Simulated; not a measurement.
# ReHoF6Ba2, LDA: a self-consistent calculation at fixed positions

Program: an electronic-structure code (development build), plane waves with its own PAW datasets. The cell is a known structure type with other elements put in, then strained and with its atoms displaced. It was generated, and needn't be a real material.

## Input

Lengths are in Å, energies in eV and positions fractional. Keys for the starting density, mixing and convergence are left out.

```yaml
crystal:
  lattice:
    - [0.006015, 4.352391, 4.347856]
    - [4.34867, 0.005535, 4.348336]
    - [4.349218, 4.353419, 0.004987]
  atoms:
    - { symbol: Re, position: [0.01761, 0.994684, 0.996266] }
    - { symbol: Ho, position: [0.523882, 0.477211, 0.488672] }
    - { symbol: F, position: [0.748676, 0.239359, 0.2562] }
    - { symbol: F, position: [0.25151, 0.743934, 0.249332] }
    - { symbol: F, position: [0.26854, 0.719247, 0.744419] }
    - { symbol: F, position: [0.747159, 0.251459, 0.746982] }
    - { symbol: F, position: [0.267935, 0.265419, 0.737896] }
    - { symbol: F, position: [0.754353, 0.75568, 0.239018] }
    - { symbol: Ba, position: [0.265068, 0.241629, 0.240012] }
    - { symbol: Ba, position: [0.732917, 0.756684, 0.750946] }
kpoints:
  mp_grid: { grid: [4, 4, 4], shift: [0.0, 0.0, 0.0] }
magnetization:
  spin_polarized: false
scf:
  occupations: { method: cold, width: 0.1114 }
  lower_state_search: "off"
hamiltonian:
  pseudopotentials: { kind: paw }
  xc: lda
basis:
  ecutwfc: 420
```

## Result

- Free energy: -38031.9170 eV per cell, -3803.1917 eV per atom (its zero depends on the PAW datasets)
- Energy extrapolated to zero smearing: -38031.8986 eV per cell
- Valence electrons: 98
- k-points at the start of the run: 36
- Spin: not polarised

Electrons near each atom are the smooth valence density's integral over a sphere (radii in Å: Re 1.40, Ho 1.40, F 0.96, Ba 1.40). The spheres may overlap, only waves up to 11 Å⁻¹ are summed, and the values aren't ionic charges.

| Atom | Electrons |
|---|---|
| Re 1 | 13.58 |
| Ho 2 | 19.66 |
| F 3 | 6.73 |
| F 4 | 6.71 |
| F 5 | 6.69 |
| F 6 | 6.71 |
| F 7 | 6.73 |
| F 8 | 6.69 |
| Ba 9 | 7.34 |
| Ba 10 | 7.35 |

Long-wave Fourier components of the smooth valence density, as its integral over the cell times exp(-iG·r), in electrons:

| h k l | d, Å | Re | Im |
|---|---|---|---|
| 1 1 1 | 5.026 | -6.64 | -1.74 |
| 0 0 1 | 5.018 | -5.69 | -0.89 |
| 0 1 0 | 5.018 | -6.27 | -2.18 |
| 1 0 0 | 5.017 | -8.26 | 1.31 |
| 1 0 1 | 4.350 | 28.9 | -3.55 |
| 0 1 1 | 4.346 | 28.8 | 2.64 |
| 1 1 0 | 4.346 | 29.1 | 1.72 |
| 1 1 2 | 3.077 | 18.5 | 0.97 |
| 2 1 1 | 3.076 | 18.5 | -0.99 |
| 1 2 1 | 3.075 | 18.7 | 2.71 |
| 0 1 -1 | 3.073 | 18.5 | 3.84 |
| 1 -1 0 | 3.072 | 18.1 | -3.19 |
| 1 0 -1 | 3.071 | 18.2 | -2.33 |
| 2 1 2 | 2.625 | -6.94 | -0.74 |

This state isn't known to be the ground state.
